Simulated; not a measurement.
# Se4TiZr, PBE: a self-consistent calculation at fixed positions

Program: an electronic-structure code (development build), plane waves with its own PAW datasets. The cell is strained, with displaced atoms. It was generated, and needn't be a real material.

## Input

Lengths are in Å, energies in eV and positions fractional. Keys for the starting density, mixing and convergence are left out.

```yaml
crystal:
  lattice:
    - [6.104101, 0.006407, 0.160653]
    - [0.003854, 3.891085, -0.002831]
    - [0.163287, -0.004785, 6.327797]
  atoms:
    - { symbol: Se, position: [0.294111, 0.034926, 0.305474] }
    - { symbol: Se, position: [0.750119, 0.017727, 0.65243] }
    - { symbol: Ti, position: [0.977846, 0.071303, 0.961455] }
    - { symbol: Se, position: [0.212878, 0.446269, 0.846874] }
    - { symbol: Se, position: [0.743124, 0.564136, 0.195043] }
    - { symbol: Zr, position: [0.952645, 0.515868, 0.476674] }
kpoints:
  mp_grid: { grid: [3, 5, 3], shift: [0.5, 0.5, 0.0] }
magnetization:
  spin_polarized: false
scf:
  occupations: { method: fermi_dirac }
  lower_state_search: "off"
hamiltonian:
  pseudopotentials: { kind: paw }
  xc: pbe
basis:
  ecutwfc: 420
```

## Result

- Free energy: -28564.6246 eV per cell, -4760.7708 eV per atom (its zero depends on the PAW datasets)
- Energy extrapolated to zero smearing: -28564.6152 eV per cell
- Valence electrons: 88
- k-points at the start of the run: 23
- Spin: not polarised

Electrons near each atom are the smooth valence density's integral over a sphere (radii in Å: Se 1.40, Ti 1.40, Zr 1.40). The spheres may overlap, only waves up to 11 Å⁻¹ are summed, and the values aren't ionic charges.

| Atom | Electrons |
|---|---|
| Se 1 | 14.83 |
| Se 2 | 15.26 |
| Ti 3 | 11.02 |
| Se 4 | 15.18 |
| Se 5 | 15.23 |
| Zr 6 | 10.25 |

Long-wave Fourier components of the smooth valence density, as its integral over the cell times exp(-iG·r), in electrons:

| h k l | d, Å | Re | Im |
|---|---|---|---|
| 0 0 1 | 6.321 | 0.19 | -2.55 |
| 1 0 0 | 6.098 | 18.3 | 5.12 |
| 1 0 1 | 4.508 | 3.96 | 0.13 |
| 1 0 -1 | 4.279 | 3.54 | -14.6 |
| 0 1 0 | 3.891 | 1.55 | -6.38 |
| 0 1 -1 | 3.316 | -14.2 | -5.59 |
| 0 1 1 | 3.311 | -0.07 | -0.43 |
| 1 1 0 | 3.283 | -13.5 | -3.55 |
| 1 -1 0 | 3.277 | 4.73 | 2.83 |
| 0 0 2 | 3.161 | -12.4 | 5.37 |
| 2 0 0 | 3.049 | -29.1 | 5.34 |
| 1 1 1 | 2.946 | -25.7 | 4.86 |
| 1 -1 1 | 2.945 | -24.1 | 4.85 |
| 1 1 -1 | 2.882 | 41.9 | -9.12 |

This state isn't known to be the ground state.
